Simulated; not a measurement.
# Mn2P2Li2, PBE: a self-consistent calculation at fixed positions

Program: an electronic-structure code (development build), plane waves with its own PAW datasets. The cell is a slab in vacuum. It was generated, and needn't be a real material.

## Input

Lengths are in Å, energies in eV and positions fractional. Keys for the starting density, mixing and convergence are left out.

```yaml
crystal:
  lattice:
    - [4.250833, 0.0, 0.0]
    - [-0.144575, 5.949696, 0.0]
    - [0.0, 0.0, 13.883157]
  atoms:
    - { symbol: Mn, position: [0.033459, 0.002906, 0.063534] }
    - { symbol: Mn, position: [0.385124, 0.999264, 0.221848] }
    - { symbol: P, position: [0.424202, 0.718542, 0.063245] }
    - { symbol: P, position: [0.004709, 0.15726, 0.236895] }
    - { symbol: Li, position: [0.012231, 0.539826, 0.060879] }
    - { symbol: Li, position: [0.490323, 0.490236, 0.22365] }
kpoints:
  mp_grid: { grid: [4, 3, 1], shift: [0.0, 0.5, 0.0] }
magnetization:
  spin_polarized: false
scf:
  occupations: { method: fermi_dirac }
  lower_state_search: "off"
hamiltonian:
  pseudopotentials: { kind: paw }
  xc: pbe
basis:
  ecutwfc: 420
```

## Result

- Free energy: -9712.7185 eV per cell, -1618.7864 eV per atom (its zero depends on the PAW datasets)
- Energy extrapolated to zero smearing: -9712.4956 eV per cell
- Valence electrons: 46
- k-points at the start of the run: 7
- Spin: not polarised

Electrons near each atom are the smooth valence density's integral over a sphere (radii in Å: Mn 1.40, P 1.39, Li 1.40). The spheres may overlap, only waves up to 11 Å⁻¹ are summed, and the values aren't ionic charges.

| Atom | Electrons |
|---|---|
| Mn 1 | 14.06 |
| Mn 2 | 14.63 |
| P 3 | 4.39 |
| P 4 | 4.97 |
| Li 5 | 2.94 |
| Li 6 | 2.45 |

Long-wave Fourier components of the smooth valence density, as its integral over the cell times exp(-iG·r), in electrons:

| h k l | d, Å | Re | Im |
|---|---|---|---|
| 0 0 1 | 13.883 | 24.1 | -30.7 |
| 0 0 2 | 6.942 | -5.10 | -21.1 |
| 0 1 0 | 5.950 | 23.5 | 0.95 |
| 0 1 1 | 5.469 | 9.68 | -13.1 |
| 0 1 -1 | 5.469 | 13.1 | 20.4 |
| 0 0 3 | 4.628 | -1.81 | -0.98 |
| 0 1 2 | 4.517 | -2.71 | -5.54 |
| 0 1 -2 | 4.517 | -6.85 | 16.3 |
| 1 0 0 | 4.250 | 3.09 | -12.8 |
| 1 0 1 | 4.064 | -1.30 | -1.73 |
| 1 0 -1 | 4.064 | 18.3 | -8.85 |
| 0 1 3 | 3.653 | 2.67 | 2.73 |
| 0 1 -3 | 3.653 | -6.86 | 0.59 |
| 1 0 2 | 3.624 | 9.53 | 0.19 |

This state isn't known to be the ground state.
